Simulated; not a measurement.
# Hg6Si2C7, a composed functional: a self-consistent calculation at fixed positions

Program: an electronic-structure code (development build), plane waves with its own PAW datasets. The cell is a known structure type with other elements put in, then strained and with its atoms displaced. It was generated, and needn't be a real material.

## Input

Lengths are in Å, energies in eV and positions fractional. Keys for the starting density, mixing and convergence are left out.

```yaml
crystal:
  lattice:
    - [5.865206, 3.722434, -0.021288]
    - [5.92231, -3.80986, 0.062972]
    - [2.204471, 0.044577, -5.490932]
  atoms:
    - { symbol: Hg, position: [0.126226, 0.119885, 0.942359] }
    - { symbol: Hg, position: [0.88838, 0.907294, 0.033612] }
    - { symbol: Hg, position: [0.376948, 0.877385, 0.422426] }
    - { symbol: Hg, position: [0.121973, 0.636948, 0.559522] }
    - { symbol: Hg, position: [0.649672, 0.141405, 0.583969] }
    - { symbol: Hg, position: [0.881416, 0.356989, 0.410363] }
    - { symbol: Si, position: [0.642254, 0.671653, 0.87985] }
    - { symbol: Si, position: [0.349615, 0.35702, 0.090288] }
    - { symbol: C, position: [0.297567, 0.305249, 0.896156] }
    - { symbol: C, position: [0.686611, 0.679648, 0.109314] }
    - { symbol: C, position: [0.48036, 0.146446, 0.284781] }
    - { symbol: C, position: [0.869431, 0.523852, 0.697333] }
    - { symbol: C, position: [0.509653, 0.852956, 0.706173] }
    - { symbol: C, position: [0.161002, 0.471189, 0.274999] }
    - { symbol: C, position: [0.491821, 0.505523, 0.000411] }
kpoints:
  mp_grid: { grid: [3, 3, 4], shift: [0.5, 0.5, 0.0] }
magnetization:
  spin_polarized: false
scf:
  occupations: { method: fermi_dirac, width: 0.024 }
  lower_state_search: "off"
hamiltonian:
  pseudopotentials: { kind: paw }
  xc:
    exchange: { pbe: { weight: 1.0, kappa: 1.063, mu: 0.2727 } }
    correlation: { pbe: { weight: 1.0, beta: 0.0437 } }
basis:
  ecutwfc: 420
```

## Result

- Free energy: -86611.1575 eV per cell, -5774.0772 eV per atom (its zero depends on the PAW datasets)
- Energy extrapolated to zero smearing: -86611.1509 eV per cell
- Valence electrons: 156
- k-points at the start of the run: 19
- Spin: not polarised

Electrons near each atom are the smooth valence density's integral over a sphere (radii in Å: Hg 1.40, Si 1.40, C 1.06). The spheres may overlap, only waves up to 11 Å⁻¹ are summed, and the values aren't ionic charges.

| Atom | Electrons |
|---|---|
| Hg 1 | 18.79 |
| Hg 2 | 18.62 |
| Hg 3 | 18.77 |
| Hg 4 | 18.76 |
| Hg 5 | 18.68 |
| Hg 6 | 18.75 |
| Si 7 | 6.67 |
| Si 8 | 7.19 |
| C 9 | 4.05 |
| C 10 | 3.87 |
| C 11 | 3.70 |
| C 12 | 3.75 |
| C 13 | 3.93 |
| C 14 | 3.93 |
| C 15 | 3.95 |

Long-wave Fourier components of the smooth valence density, as its integral over the cell times exp(-iG·r), in electrons:

| h k l | d, Å | Re | Im |
|---|---|---|---|
| 0 1 0 | 6.270 | 16.7 | -4.04 |
| 1 0 0 | 6.142 | 16.1 | -0.54 |
| 0 0 1 | 5.498 | -17.6 | 0.29 |
| 1 1 0 | 5.476 | -1.52 | -1.29 |
| 1 1 1 | 4.886 | -12.0 | 0.60 |
| 1 0 1 | 4.650 | 13.9 | -1.37 |
| 0 1 1 | 4.597 | 18.1 | 1.20 |
| 0 1 -1 | 3.787 | 13.9 | -4.26 |
| 1 -1 0 | 3.765 | -22.4 | 3.70 |
| 1 0 -1 | 3.703 | 11.9 | -1.70 |
| 1 2 1 | 3.364 | -3.11 | 10.5 |
| 2 1 1 | 3.343 | -5.97 | -8.74 |
| 1 1 -1 | 3.315 | 11.2 | -0.68 |
| 1 2 0 | 3.314 | -2.92 | -2.12 |

This state isn't known to be the ground state.
